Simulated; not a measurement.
# Ni4Th2, PBEsol: a self-consistent calculation at fixed positions

Program: an electronic-structure code (development build), plane waves with its own PAW datasets. The cell is a known structure type with other elements put in, at an estimated volume. It was generated, and needn't be a real material.

## Input

Lengths are in Å, energies in eV and positions fractional. Keys for the starting density, mixing and convergence are left out.

```yaml
crystal:
  lattice:
    - [0.0, 3.741741, 3.741741]
    - [3.741741, 0.0, 3.741741]
    - [3.741741, 3.741741, 0.0]
  atoms:
    - { symbol: Ni, position: [0.625, 0.625, 0.625] }
    - { symbol: Ni, position: [0.125, 0.625, 0.625] }
    - { symbol: Ni, position: [0.625, 0.625, 0.125] }
    - { symbol: Ni, position: [0.625, 0.125, 0.625] }
    - { symbol: Th, position: [0.0, 0.0, 0.0] }
    - { symbol: Th, position: [0.25, 0.25, 0.25] }
kpoints:
  mp_grid: { grid: [4, 4, 4], shift: [0.0, 0.0, 0.0] }
magnetization:
  spin_polarized: false
scf:
  occupations: { method: gaussian, width: 0.0543 }
  lower_state_search: "off"
hamiltonian:
  pseudopotentials: { kind: paw }
  xc: pbesol
basis:
  ecutwfc: 420
```

## Result

- Free energy: -49333.8794 eV per cell, -8222.3132 eV per atom (its zero depends on the PAW datasets)
- Energy extrapolated to zero smearing: -49333.8708 eV per cell
- Valence electrons: 96
- k-points at the start of the run: 8
- Spin: not polarised

Electrons near each atom are the smooth valence density's integral over a sphere (radii in Å: Ni 1.38, Th 1.40). The spheres may overlap, only waves up to 11 Å⁻¹ are summed, and the values aren't ionic charges.

| Atom | Electrons |
|---|---|
| Ni 1 | 17.61 |
| Ni 2 | 17.61 |
| Ni 3 | 17.61 |
| Ni 4 | 17.61 |
| Th 5 | 8.83 |
| Th 6 | 8.83 |

Long-wave Fourier components of the smooth valence density, as the integral over the cell of the density times exp(-iG·r), in electrons:

| h k l | d, Å | Re | Im |
|---|---|---|---|
| 0 1 0 | 4.321 | -15.4 | 15.4 |
| 1 0 0 | 4.321 | -15.4 | 15.4 |
| 0 0 1 | 4.321 | -15.4 | 15.4 |
| 1 1 1 | 4.321 | -15.4 | -15.4 |
| 1 -1 0 | 2.646 | 5.61 | 0.00 |
| 0 1 -1 | 2.646 | 5.61 | 0.00 |
| 1 0 -1 | 2.646 | 5.61 | 0.00 |
| 1 2 1 | 2.646 | 5.61 | 0.00 |
| 2 1 1 | 2.646 | 5.61 | 0.00 |
| 1 1 2 | 2.646 | 5.61 | 0.00 |
| 1 2 0 | 2.256 | 17.9 | 17.9 |
| 1 -1 1 | 2.256 | 17.9 | -17.9 |
| 1 -1 -1 | 2.256 | 17.9 | 17.9 |
| 2 1 0 | 2.256 | 17.9 | 17.9 |

This state isn't known to be the ground state. Spin polarisation was switched off, and a magnetic state may lie much lower.
